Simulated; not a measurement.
# Sm4As4SeTe3, PBE: a self-consistent calculation at fixed positions

Program: an electronic-structure code (development build), plane waves with its own PAW datasets. The cell is a crystal's, with a point defect. It was generated, and needn't be a real material.

## Input

Lengths are in Å, energies in eV and positions fractional. Keys for the starting density, mixing and convergence are left out.

```yaml
crystal:
  lattice:
    - [7.675171, -0.071988, -0.093808]
    - [-0.038574, 4.118009, -0.005668]
    - [-0.123029, -0.013872, 9.938656]
  atoms:
    - { symbol: Sm, position: [0.231915, 0.226641, 0.333424] }
    - { symbol: Sm, position: [0.276209, 0.728571, 0.858737] }
    - { symbol: Sm, position: [0.767678, 0.233859, 0.159804] }
    - { symbol: Sm, position: [0.752809, 0.699593, 0.671443] }
    - { symbol: As, position: [0.068617, 0.235105, 0.008921] }
    - { symbol: As, position: [0.397513, 0.741728, 0.543669] }
    - { symbol: As, position: [0.610617, 0.267388, 0.469891] }
    - { symbol: As, position: [0.913811, 0.801011, 0.963511] }
    - { symbol: Se, position: [0.090554, 0.221498, 0.647185] }
    - { symbol: Te, position: [0.371808, 0.783447, 0.155615] }
    - { symbol: Te, position: [0.609648, 0.190686, 0.849016] }
    - { symbol: Te, position: [0.938016, 0.642113, 0.350765] }
kpoints:
  mp_grid: { grid: [3, 5, 2], shift: [0.0, 0.0, 0.0] }
magnetization:
  spin_polarized: false
scf:
  occupations: { method: fermi_dirac }
  lower_state_search: "off"
hamiltonian:
  pseudopotentials: { kind: paw }
  xc: pbe
basis:
  ecutwfc: 420
```

## Result

- Free energy: -78805.1483 eV per cell, -6567.0957 eV per atom (its zero depends on the PAW datasets)
- Energy extrapolated to zero smearing: -78803.5857 eV per cell
- Valence electrons: 188
- k-points at the start of the run: 16
- Spin: not polarised

Electrons near each atom are the smooth valence density's integral over a sphere (radii in Å: Sm 1.40, As 1.40, Se 1.40, Te 1.40). The spheres may overlap, only waves up to 11 Å⁻¹ are summed, and the values aren't ionic charges.

| Atom | Electrons |
|---|---|
| Sm 1 | 13.78 |
| Sm 2 | 13.68 |
| Sm 3 | 13.76 |
| Sm 4 | 13.73 |
| As 5 | 14.36 |
| As 6 | 13.87 |
| As 7 | 13.93 |
| As 8 | 14.34 |
| Se 9 | 14.88 |
| Te 10 | 14.24 |
| Te 11 | 14.25 |
| Te 12 | 14.25 |

Long-wave Fourier components of the smooth valence density, as its integral over the cell times exp(-iG·r), in electrons:

| h k l | d, Å | Re | Im |
|---|---|---|---|
| 0 0 1 | 9.936 | 2.30 | 2.70 |
| 1 0 0 | 7.672 | 8.66 | -1.72 |
| 1 0 -1 | 6.146 | 20.9 | 5.15 |
| 1 0 1 | 6.002 | 11.0 | -3.67 |
| 0 0 2 | 4.968 | 9.41 | 2.87 |
| 1 0 -2 | 4.218 | -1.82 | -2.03 |
| 1 0 2 | 4.124 | 5.94 | 1.65 |
| 0 1 0 | 4.117 | 2.40 | -3.95 |
| 2 0 0 | 3.836 | -7.97 | 1.68 |
| 0 1 -1 | 3.808 | 22.1 | -0.43 |
| 0 1 1 | 3.800 | 4.82 | 6.53 |
| 1 -1 0 | 3.657 | -12.0 | 2.79 |
| 2 0 -1 | 3.609 | -23.1 | 6.29 |
| 1 1 0 | 3.600 | 5.18 | -11.2 |

This state isn't known to be the ground state.
